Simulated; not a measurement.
# Sr2Cu3Cl2O4, PBE: a self-consistent calculation at fixed positions

Program: an electronic-structure code (development build), plane waves with its own PAW datasets. The cell is strained, with displaced atoms. It was generated, and needn't be a real material.

## Input

Lengths are in Å, energies in eV and positions fractional. Keys for the starting density, mixing and convergence are left out.

```yaml
crystal:
  lattice:
    - [0.100343, 5.195892, -0.0213]
    - [5.812968, 0.100343, -0.135232]
    - [3.112524, 2.672667, -6.285525]
  atoms:
    - { symbol: Sr, position: [0.377229, 0.352946, 0.294606] }
    - { symbol: Sr, position: [0.686801, 0.631301, 0.721259] }
    - { symbol: Cu, position: [0.537481, 0.014297, 0.97998] }
    - { symbol: Cu, position: [0.979877, 0.508335, 0.016308] }
    - { symbol: Cu, position: [0.031001, 0.047447, 0.954522] }
    - { symbol: Cl, position: [0.765863, 0.263843, 0.48036] }
    - { symbol: Cl, position: [0.227374, 0.749421, 0.505722] }
    - { symbol: O, position: [0.227873, 0.245734, 0.030847] }
    - { symbol: O, position: [0.282956, 0.765095, 0.009661] }
    - { symbol: O, position: [0.743244, 0.777847, 0.990068] }
    - { symbol: O, position: [0.723686, 0.23655, 0.016969] }
kpoints:
  mp_grid: { grid: [4, 4, 3], shift: [0.5, 0.5, 0.0] }
magnetization:
  spin_polarized: false
scf:
  occupations: { method: fermi_dirac }
  lower_state_search: "off"
hamiltonian:
  pseudopotentials: { kind: paw }
  xc: pbe
basis:
  ecutwfc: 420
```

## Result

- Free energy: -31397.2614 eV per cell, -2854.2965 eV per atom (its zero depends on the PAW datasets)
- Energy extrapolated to zero smearing: -31397.2019 eV per cell
- Valence electrons: 115
- k-points at the start of the run: 24
- Spin: not polarised

Electrons near each atom are the smooth valence density's integral over a sphere (radii in Å: Sr 1.40, Cu 1.40, Cl 1.28, O 0.95). The spheres may overlap, only waves up to 11 Å⁻¹ are summed, and the values aren't ionic charges.

| Atom | Electrons |
|---|---|
| Sr 1 | 8.05 |
| Sr 2 | 8.10 |
| Cu 3 | 19.88 |
| Cu 4 | 18.78 |
| Cu 5 | 18.88 |
| Cl 6 | 6.26 |
| Cl 7 | 6.27 |
| O 8 | 5.61 |
| O 9 | 5.60 |
| O 10 | 5.75 |
| O 11 | 5.70 |

Long-wave Fourier components of the smooth valence density, as the integral over the cell of the density times exp(-iG·r), in electrons:

| h k l | d, Å | Re | Im |
|---|---|---|---|
| 0 0 1 | 6.202 | 58.9 | 3.29 |
| 0 1 1 | 5.357 | 8.43 | 2.99 |
| 0 1 0 | 5.163 | 8.47 | -6.13 |
| 1 0 1 | 4.802 | 4.64 | 6.20 |
| 1 0 0 | 4.779 | 9.01 | 4.43 |
| 1 1 1 | 3.942 | -14.1 | -2.95 |
| 1 -1 0 | 3.803 | -13.5 | -0.62 |
| 0 1 2 | 3.447 | 24.7 | 10.2 |
| 1 1 2 | 3.385 | -8.90 | 4.63 |
| 0 1 -1 | 3.294 | 25.5 | -11.3 |
| 1 -1 -1 | 3.281 | -9.61 | -0.52 |
| 1 1 0 | 3.271 | -11.0 | -3.49 |
| 1 0 2 | 3.245 | 18.8 | 1.74 |
| 1 0 -1 | 3.224 | 21.2 | 0.56 |

This state isn't known to be the ground state.
